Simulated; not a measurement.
# Ba2Zn2S2O2, HSE06: a self-consistent calculation at fixed positions

Program: an electronic-structure code (development build), plane waves with its own PAW datasets. The cell matches entry 4310117 of the Crystallography Open Database, at 0.993 times its volume per atom.

## Input

Lengths are in Å, energies in eV and positions fractional. Keys for the starting density, mixing and convergence are left out.

```yaml
crystal:
  lattice:
    - [3.952371, 0.0, 0.0]
    - [1.976186, -6.411592, 0.0]
    - [0.0, 0.0, -6.102787]
  atoms:
    - { symbol: Ba, position: [0.39205, 0.2159, 0.75] }
    - { symbol: Ba, position: [0.60795, 0.7841, 0.25] }
    - { symbol: Zn, position: [0.09778, 0.80444, 0.75] }
    - { symbol: Zn, position: [0.90222, 0.19556, 0.25] }
    - { symbol: S, position: [0.69394, 0.61212, 0.75] }
    - { symbol: S, position: [0.30606, 0.38788, 0.25] }
    - { symbol: O, position: [0.0, 0.0, 0.0] }
    - { symbol: O, position: [0.0, 0.0, 0.5] }
kpoints:
  mp_grid: { grid: [3, 2, 2], shift: [0, 0, 0] }
magnetization:
  spin_polarized: false
scf:
  occupations: { method: gaussian, width: 0.0569 }
hamiltonian:
  pseudopotentials: { kind: paw }
  xc: hse06
basis:
  ecutwfc: 420
```

## Result

The hybrid ran on the mesh above. Its free energy and density were then corrected to a 5×3×3 mesh, by adding the change that a PBE run showed between the two meshes.

- Free energy: -21496.3594 eV per cell, -2687.0449 eV per atom (its zero depends on the PAW datasets)
- Valence electrons: 68
- k-points at the start of the run: 8
- Spin: not polarised

Electrons near each atom are the smooth valence density's integral over a sphere (radii in Å: Ba 1.40, Zn 1.40, S 1.32, O 0.95). The spheres may overlap, only waves up to 11 Å⁻¹ are summed, and the values aren't ionic charges.

| Atom | Electrons |
|---|---|
| Ba 1 | 7.38 |
| Ba 2 | 7.38 |
| Zn 3 | 11.70 |
| Zn 4 | 11.70 |
| S 5 | 5.44 |
| S 6 | 5.44 |
| O 7 | 5.69 |
| O 8 | 5.69 |

Long-wave Fourier components of the smooth valence density, as its integral over the cell times exp(-iG·r), in electrons:

| h k l | d, Å | Re | Im |
|---|---|---|---|
| 0 1 0 | 6.412 | 14.2 | 0.00 |
| 0 1 1 | 4.420 | -12.9 | 0.00 |
| 0 1 -1 | 4.420 | 12.9 | 0.00 |
| 1 0 0 | 3.777 | 15.4 | 0.00 |
| 1 1 0 | 3.777 | 15.4 | 0.00 |
| 1 0 1 | 3.212 | 9.21 | 0.00 |
| 1 0 -1 | 3.212 | -9.21 | 0.00 |
| 1 1 1 | 3.212 | -9.21 | 0.00 |
| 1 1 -1 | 3.212 | 9.21 | 0.00 |
| 0 2 0 | 3.206 | -10.0 | 0.00 |
| 0 0 2 | 3.051 | -20.2 | 0.00 |
| 1 2 0 | 2.902 | 11.9 | 0.00 |
| 1 -1 0 | 2.902 | 11.9 | 0.00 |
| 0 2 1 | 2.838 | -2.90 | 0.00 |

This state isn't known to be the ground state.
